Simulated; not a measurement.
# Ca16S15, r2SCAN: a self-consistent calculation at fixed positions

Program: an electronic-structure code (development build), plane waves with its own PAW datasets. The cell is a crystal's, with a point defect. It was generated, and needn't be a real material.

## Input

Lengths are in Å, energies in eV and positions fractional. Keys for the starting density, mixing and convergence are left out.

```yaml
crystal:
  lattice:
    - [-5.66845484, 5.66845484, 5.66845484]
    - [5.66845484, -5.66845484, 5.66845484]
    - [5.66845484, 5.66845484, -5.66845484]
  atoms:
    - { symbol: Ca, position: [0.998524606, 0.998524606, 0.0], spin: 0.1667 }
    - { symbol: Ca, position: [0.998524606, 0.25, 0.748524606], spin: 0.1667 }
    - { symbol: Ca, position: [0.0, 0.5, 0.5] }
    - { symbol: Ca, position: [0.0, 0.75, 0.25] }
    - { symbol: Ca, position: [0.25, 0.998524606, 0.748524606], spin: 0.1667 }
    - { symbol: Ca, position: [0.25, 0.25, 0.5] }
    - { symbol: Ca, position: [0.25, 0.501475394, 0.251475394], spin: 0.1667 }
    - { symbol: Ca, position: [0.25, 0.75, 0.0] }
    - { symbol: Ca, position: [0.5, 0.0, 0.5] }
    - { symbol: Ca, position: [0.501475394, 0.25, 0.251475394], spin: 0.1667 }
    - { symbol: Ca, position: [0.501475394, 0.501475394, 0.0], spin: 0.1667 }
    - { symbol: Ca, position: [0.5, 0.75, 0.75] }
    - { symbol: Ca, position: [0.75, 0.0, 0.25] }
    - { symbol: Ca, position: [0.75, 0.25, 0.0] }
    - { symbol: Ca, position: [0.75, 0.5, 0.75] }
    - { symbol: Ca, position: [0.75, 0.75, 0.5] }
    - { symbol: S, position: [0.5, 0.5, 0.5] }
    - { symbol: S, position: [0.5, 0.75, 0.25] }
    - { symbol: S, position: [0.5, 0.0, 0.0] }
    - { symbol: S, position: [0.5, 0.25, 0.75] }
    - { symbol: S, position: [0.75, 0.5, 0.25] }
    - { symbol: S, position: [0.75, 0.75, 0.0] }
    - { symbol: S, position: [0.75, 0.0, 0.75] }
    - { symbol: S, position: [0.75, 0.25, 0.5] }
    - { symbol: S, position: [0.0, 0.5, 0.0] }
    - { symbol: S, position: [0.0, 0.75, 0.75] }
    - { symbol: S, position: [0.0, 0.0, 0.5] }
    - { symbol: S, position: [0.0, 0.25, 0.25] }
    - { symbol: S, position: [0.25, 0.5, 0.75] }
    - { symbol: S, position: [0.25, 0.75, 0.5] }
    - { symbol: S, position: [0.25, 0.0, 0.25] }
kpoints:
  mp_grid: { grid: [3, 3, 3], shift: [0.0, 0.0, 0.0] }
magnetization:
  spin_polarized: true
scf:
  occupations: { method: fermi_dirac, width: 0.0158 }
hamiltonian:
  pseudopotentials: { kind: paw }
  xc: r2scan
basis:
  ecutwfc: 500
total_charge: 1
```

## Result

- Free energy: -42815.4178 eV per cell, -1381.1425 eV per atom (its zero depends on the PAW datasets)
- Energy extrapolated to zero smearing: -42815.4178 eV per cell
- Valence electrons: 249
- k-points at the start of the run: 4
- Spin: collinear

Electrons near each atom are the smooth valence density's integral over a sphere (radii in Å: Ca 1.40, S 1.32). The spheres may overlap, only waves up to 11 Å⁻¹ are summed, and the values aren't ionic charges. The spin moments are the program's own, from other spheres that don't overlap.

| Atom | Electrons | Spin moment, μB |
|---|---|---|
| Ca 1 | 8.41 | 0.02 |
| Ca 2 | 8.41 | 0.02 |
| Ca 3 | 8.44 | 0.00 |
| Ca 4 | 8.44 | 0.00 |
| Ca 5 | 8.41 | 0.02 |
| Ca 6 | 8.44 | 0.00 |
| Ca 7 | 8.41 | 0.02 |
| Ca 8 | 8.44 | 0.00 |
| Ca 9 | 8.44 | 0.00 |
| Ca 10 | 8.41 | 0.02 |
| Ca 11 | 8.41 | 0.02 |
| Ca 12 | 8.44 | 0.00 |
| Ca 13 | 8.44 | 0.00 |
| Ca 14 | 8.44 | 0.00 |
| Ca 15 | 8.44 | 0.00 |
| Ca 16 | 8.44 | 0.00 |
| S 17 | 5.42 | 0.01 |
| S 18 | 5.42 | 0.01 |
| S 19 | 5.42 | 0.01 |
| S 20 | 5.42 | 0.01 |
| S 21 | 5.42 | 0.01 |
| S 22 | 5.43 | 0.00 |
| S 23 | 5.42 | 0.01 |
| S 24 | 5.43 | 0.00 |
| S 25 | 5.42 | 0.01 |
| S 26 | 5.42 | 0.01 |
| S 27 | 5.42 | 0.01 |
| S 28 | 5.42 | 0.01 |
| S 29 | 5.42 | 0.01 |
| S 30 | 5.43 | 0.00 |
| S 31 | 5.42 | 0.01 |

Long-wave Fourier components of the smooth valence density, as its integral over the cell times exp(-iG·r), in electrons:

| h k l | d, Å | Re | Im |
|---|---|---|---|
| 0 0 1 | 8.016 | -5.90 | 0.00 |
| 0 1 0 | 8.016 | 0.00 | 5.90 |
| 0 1 -1 | 8.016 | 0.00 | 5.90 |
| 1 0 0 | 8.016 | 0.00 | 5.90 |
| 1 0 -1 | 8.016 | 0.00 | 5.90 |
| 1 -1 0 | 8.016 | -5.90 | 0.00 |
| 1 1 -1 | 5.668 | 5.05 | 0.00 |
| 1 -1 1 | 5.668 | -5.05 | 0.00 |
| 1 -1 -1 | 5.668 | -5.05 | 0.00 |
| 0 2 -1 | 4.628 | 4.75 | 0.00 |
| 1 1 0 | 4.628 | 4.75 | 0.00 |
| 1 1 -2 | 4.628 | 4.75 | 0.00 |
| 2 0 -1 | 4.628 | 4.75 | 0.00 |
| 0 1 1 | 4.628 | 0.00 | 4.75 |

This state isn't known to be the ground state.
